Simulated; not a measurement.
# Cl4Ni, HSE06: a self-consistent calculation at fixed positions

Program: an electronic-structure code (development build), plane waves with its own PAW datasets. The cell is a known structure type with other elements put in, at an estimated volume. It was generated, and needn't be a real material.

## Input

Lengths are in Å, energies in eV and positions fractional. Keys for the starting density, mixing and convergence are left out.

```yaml
crystal:
  lattice:
    - [3.897567, 4.092715, 0.0]
    - [3.897567, -4.092715, 0.0]
    - [0.0, 0.0, -3.499896]
  atoms:
    - { symbol: Cl, position: [0.1894, 0.8106, 0.5] }
    - { symbol: Cl, position: [0.8106, 0.1894, 0.5] }
    - { symbol: Ni, position: [0.0, 0.0, 0.0], spin: 2.0 }
    - { symbol: Cl, position: [0.2852, 0.2852, 0.0] }
    - { symbol: Cl, position: [0.7148, 0.7148, 0.0] }
kpoints:
  mp_grid: { grid: [3, 3, 5], shift: [0, 0, 0] }
magnetization:
  spin_polarized: true
scf:
  occupations: { method: fermi_dirac }
hamiltonian:
  pseudopotentials: { kind: paw }
  xc: hse06
basis:
  ecutwfc: 420
```

## Result

- Free energy: -10159.3716 eV per cell, -2031.8743 eV per atom (its zero depends on the PAW datasets)
- Energy extrapolated to zero smearing: -10159.3197 eV per cell
- Valence electrons: 46
- k-points at the start of the run: 12
- Spin: collinear
- Total spin moment of the cell: about 0.0 μB

Electrons near each atom are the smooth valence density's integral over a sphere (radii in Å: Cl 1.28, Ni 1.38). The spheres may overlap, only waves up to 11 Å⁻¹ are summed, and the values aren't ionic charges. The spin moments are the program's own, from other spheres that don't overlap.

| Atom | Electrons | Spin moment, μB |
|---|---|---|
| Cl 1 | 6.16 | -0.08 |
| Cl 2 | 6.16 | -0.08 |
| Ni 3 | 17.67 | 1.01 |
| Cl 4 | 6.07 | -0.31 |
| Cl 5 | 6.07 | -0.31 |

Long-wave Fourier components of the smooth valence density, as its integral over the cell times exp(-iG·r), in electrons:

| h k l | d, Å | Re | Im |
|---|---|---|---|
| 0 1 0 | 5.645 | 18.0 | 0.00 |
| 1 0 0 | 5.645 | 18.0 | 0.00 |
| 1 -1 0 | 4.093 | 17.6 | 0.00 |
| 1 1 0 | 3.898 | 15.5 | 0.00 |
| 0 0 1 | 3.500 | 14.1 | 0.00 |
| 0 1 1 | 2.975 | 9.34 | 0.00 |
| 0 1 -1 | 2.975 | 9.34 | 0.00 |
| 1 0 1 | 2.975 | 9.34 | 0.00 |
| 1 0 -1 | 2.975 | 9.34 | 0.00 |
| 0 2 0 | 2.822 | 2.89 | 0.00 |
| 2 0 0 | 2.822 | 2.89 | 0.00 |
| 1 -1 1 | 2.660 | 22.4 | 0.00 |
| 1 -1 -1 | 2.660 | 22.4 | 0.00 |
| 1 1 1 | 2.604 | 1.96 | 0.00 |

This state isn't known to be the ground state.
